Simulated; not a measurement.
# Rb2Ga14, PBE: a self-consistent calculation at fixed positions

Program: an electronic-structure code (development build), plane waves with its own PAW datasets. The cell is strained, with displaced atoms. It was generated, and needn't be a real material.

## Input

Lengths are in Å, energies in eV and positions fractional. Keys for the starting density, mixing and convergence are left out.

```yaml
crystal:
  lattice:
    - [6.517054, -0.006592, 0.024567]
    - [-3.264236, 5.653319, -0.008741]
    - [-3.224997, 1.892533, 9.372116]
  atoms:
    - { symbol: Rb, position: [0.199439, 0.806071, 0.588422] }
    - { symbol: Rb, position: [0.787998, 0.177947, 0.420103] }
    - { symbol: Ga, position: [0.187069, 0.806444, 0.951361] }
    - { symbol: Ga, position: [0.183661, 0.416508, 0.94794] }
    - { symbol: Ga, position: [0.569294, 0.808029, 0.941876] }
    - { symbol: Ga, position: [0.82563, 0.173489, 0.055625] }
    - { symbol: Ga, position: [0.433724, 0.195521, 0.054937] }
    - { symbol: Ga, position: [0.814873, 0.589397, 0.058619] }
    - { symbol: Ga, position: [0.46229, 0.557897, 0.372819] }
    - { symbol: Ga, position: [0.54785, 0.44651, 0.637869] }
    - { symbol: Ga, position: [0.212553, 0.776657, 0.233854] }
    - { symbol: Ga, position: [0.215797, 0.220426, 0.22744] }
    - { symbol: Ga, position: [0.788187, 0.78483, 0.230219] }
    - { symbol: Ga, position: [0.775605, 0.211731, 0.768844] }
    - { symbol: Ga, position: [0.205429, 0.213119, 0.774808] }
    - { symbol: Ga, position: [0.789248, 0.800079, 0.77153] }
kpoints:
  mp_grid: { grid: [3, 3, 2], shift: [0.0, 0.5, 0.5] }
magnetization:
  spin_polarized: false
scf:
  occupations: { method: fermi_dirac }
  lower_state_search: "off"
hamiltonian:
  pseudopotentials: { kind: paw }
  xc: pbe
basis:
  ecutwfc: 420
```

## Result

- Free energy: -59498.0684 eV per cell, -3718.6293 eV per atom (its zero depends on the PAW datasets)
- Energy extrapolated to zero smearing: -59498.0141 eV per cell
- Valence electrons: 200
- k-points at the start of the run: 9
- Spin: not polarised

Electrons near each atom are the smooth valence density's integral over a sphere (radii in Å: Rb 1.40, Ga 1.40). The spheres may overlap, only waves up to 11 Å⁻¹ are summed, and the values aren't ionic charges.

| Atom | Electrons |
|---|---|
| Rb 1 | 7.49 |
| Rb 2 | 7.49 |
| Ga 3 | 12.27 |
| Ga 4 | 12.37 |
| Ga 5 | 12.33 |
| Ga 6 | 12.30 |
| Ga 7 | 12.23 |
| Ga 8 | 12.31 |
| Ga 9 | 12.15 |
| Ga 10 | 12.15 |
| Ga 11 | 12.05 |
| Ga 12 | 12.07 |
| Ga 13 | 12.10 |
| Ga 14 | 12.10 |
| Ga 15 | 12.10 |
| Ga 16 | 12.10 |

Long-wave Fourier components of the smooth valence density, as the integral over the cell of the density times exp(-iG·r), in electrons:

| h k l | d, Å | Re | Im |
|---|---|---|---|
| 0 0 1 | 9.383 | 49.0 | 0.11 |
| 0 1 0 | 5.538 | -3.26 | 1.26 |
| 1 0 0 | 5.538 | -4.84 | 0.91 |
| 1 -1 -1 | 5.534 | -3.19 | 2.04 |
| 1 -1 0 | 5.254 | 22.4 | 2.76 |
| 0 1 1 | 5.246 | 21.4 | 1.12 |
| 1 0 -1 | 5.223 | 21.7 | -0.45 |
| 0 0 2 | 4.691 | -8.94 | -0.41 |
| 1 0 1 | 4.417 | 1.69 | -2.00 |
| 0 1 -1 | 4.403 | -2.10 | -1.63 |
| 1 -1 -2 | 4.393 | 2.81 | 1.19 |
| 1 -1 1 | 4.000 | -15.2 | 0.82 |
| 0 1 2 | 3.990 | -22.1 | 1.21 |
| 1 0 -2 | 3.970 | -21.2 | 0.30 |

This state isn't known to be the ground state.
